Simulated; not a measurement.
# Sr2Cl4, r2SCAN: a self-consistent calculation at fixed positions

Program: an electronic-structure code (development build), plane waves with its own PAW datasets. The cell is strained, with displaced atoms. It was generated, and needn't be a real material.

## Input

Lengths are in Å, energies in eV and positions fractional. Keys for the starting density, mixing and convergence are left out.

```yaml
crystal:
  lattice:
    - [-6.935932, 3.460915, 3.50413]
    - [3.467616, 0.025005, 3.478426]
    - [3.498992, 3.529338, -0.006371]
  atoms:
    - { symbol: Sr, position: [0.00565, 0.027714, 0.048791] }
    - { symbol: Sr, position: [0.466204, 0.463669, 0.517848] }
    - { symbol: Cl, position: [0.076157, 0.368795, 0.416751] }
    - { symbol: Cl, position: [0.650723, 0.878004, 0.884832] }
    - { symbol: Cl, position: [0.364664, 0.120694, 0.126112] }
    - { symbol: Cl, position: [0.893141, 0.574111, 0.618956] }
kpoints:
  mp_grid: { grid: [3, 4, 4], shift: [0.0, 0.0, 0.5] }
magnetization:
  spin_polarized: false
scf:
  occupations: { method: fermi_dirac }
  lower_state_search: "off"
hamiltonian:
  pseudopotentials: { kind: paw }
  xc: r2scan
basis:
  ecutwfc: 500
```

## Result

- Free energy: -11460.1439 eV per cell, -1910.0240 eV per atom (its zero depends on the PAW datasets)
- Energy extrapolated to zero smearing: -11460.1439 eV per cell
- Valence electrons: 48
- k-points at the start of the run: 24
- Spin: not polarised

Electrons near each atom are the smooth valence density's integral over a sphere (radii in Å: Sr 1.40, Cl 1.28). The spheres may overlap, only waves up to 11 Å⁻¹ are summed, and the values aren't ionic charges.

| Atom | Electrons |
|---|---|
| Sr 1 | 8.06 |
| Sr 2 | 7.91 |
| Cl 3 | 6.31 |
| Cl 4 | 6.25 |
| Cl 5 | 6.29 |
| Cl 6 | 6.33 |

Long-wave Fourier components of the smooth valence density, as its integral over the cell times exp(-iG·r), in electrons:

| h k l | d, Å | Re | Im |
|---|---|---|---|
| 1 0 0 | 8.037 | 3.07 | -0.57 |
| 0 0 1 | 4.239 | -0.97 | -0.53 |
| 1 -1 -1 | 4.206 | 4.18 | 1.93 |
| 0 1 0 | 4.194 | -0.54 | -3.93 |
| 1 0 -1 | 4.052 | 9.19 | 2.87 |
| 0 1 1 | 4.042 | 14.8 | -1.97 |
| 2 0 0 | 4.019 | 13.4 | 2.98 |
| 1 -1 0 | 4.004 | 9.65 | 0.98 |
| 1 0 1 | 3.506 | -6.67 | -0.43 |
| 1 1 0 | 3.486 | -6.61 | -0.77 |
| 2 -1 -1 | 3.475 | -4.85 | 3.59 |
| 1 1 1 | 3.213 | -0.79 | -2.74 |
| 2 0 -1 | 3.209 | -4.20 | -0.54 |
| 2 -1 0 | 3.180 | -4.51 | 0.12 |

This state isn't known to be the ground state.
